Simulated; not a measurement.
# Se4Ho2Rb2, r2SCAN: a self-consistent calculation at fixed positions

Program: an electronic-structure code (development build), plane waves with its own PAW datasets. The cell is a known structure type with other elements put in, at an estimated volume. It was generated, and needn't be a real material.

## Input

Lengths are in Å, energies in eV and positions fractional. Keys for the starting density, mixing and convergence are left out.

```yaml
crystal:
  lattice:
    - [2.17570461, 3.76843031, 0.0]
    - [-4.35140719, 5.02457341, 7.8832025]
    - [2.17570461, 1.2561431, 7.8832025]
  atoms:
    - { symbol: Se, position: [0.148685, 0.617105, 0.085525], spin: 0.0 }
    - { symbol: Se, position: [0.648685, 0.117105, 0.585525], spin: 0.0 }
    - { symbol: Se, position: [0.351315, 0.882895, 0.414475], spin: 0.0 }
    - { symbol: Se, position: [0.851315, 0.382895, 0.914475], spin: 0.0 }
    - { symbol: Ho, position: [0.25, 0.25, 0.25], spin: 4.0 }
    - { symbol: Ho, position: [0.75, 0.75, 0.75], spin: -4.0 }
    - { symbol: Rb, position: [0.0, 0.0, 0.0], spin: 0.0 }
    - { symbol: Rb, position: [0.5, 0.5, 0.5], spin: 0.0 }
kpoints:
  mp_grid: { grid: [4, 3, 3], shift: [0.0, 0.0, 0.5] }
magnetization:
  spin_polarized: true
scf:
  occupations: { method: fermi_dirac }
hamiltonian:
  pseudopotentials: { kind: paw }
  xc: r2scan
basis:
  ecutwfc: 500
```

## Result

- Free energy: -51148.2530 eV per cell, -6393.5316 eV per atom (its zero depends on the PAW datasets)
- Energy extrapolated to zero smearing: -51148.2497 eV per cell
- Valence electrons: 124
- k-points at the start of the run: 19
- Spin: collinear
- Total spin moment of the cell: about 0.0 μB

Electrons near each atom are the smooth valence density's integral over a sphere (radii in Å: Se 1.40, Ho 1.40, Rb 1.40). The spheres may overlap, only waves up to 11 Å⁻¹ are summed, and the values aren't ionic charges. The spin moments are the program's own, from other spheres that don't overlap.

| Atom | Electrons | Spin moment, μB |
|---|---|---|
| Se 1 | 15.08 | -0.01 |
| Se 2 | 15.08 | 0.01 |
| Se 3 | 15.08 | -0.01 |
| Se 4 | 15.08 | 0.01 |
| Ho 5 | 18.57 | 3.91 |
| Ho 6 | 18.57 | -3.91 |
| Rb 7 | 7.47 | 0.00 |
| Rb 8 | 7.47 | 0.00 |

Long-wave Fourier components of the smooth valence density, as its integral over the cell times exp(-iG·r), in electrons:

| h k l | d, Å | Re | Im |
|---|---|---|---|
| 0 1 1 | 7.883 | -40.6 | 0.00 |
| 0 2 2 | 3.942 | -0.06 | 0.00 |
| 1 0 1 | 3.721 | -14.8 | 0.00 |
| 1 1 0 | 3.721 | -14.8 | 0.00 |
| 0 2 0 | 3.721 | -14.8 | 0.00 |
| 1 2 1 | 3.591 | -7.85 | 0.00 |
| 1 -1 0 | 3.591 | -7.85 | 0.00 |
| 0 1 -1 | 3.591 | -7.85 | 0.00 |
| 1 0 -1 | 3.178 | 78.7 | 0.00 |
| 1 1 2 | 3.178 | 78.7 | 0.00 |
| 0 3 1 | 3.178 | 78.7 | 0.00 |
| 1 3 2 | 2.947 | 2.31 | 0.00 |
| 1 -2 -1 | 2.947 | 2.31 | 0.00 |
| 0 0 2 | 2.947 | 2.30 | 0.00 |

This state isn't known to be the ground state. An open f shell has many self-consistent states, and a run often ends in a higher one.
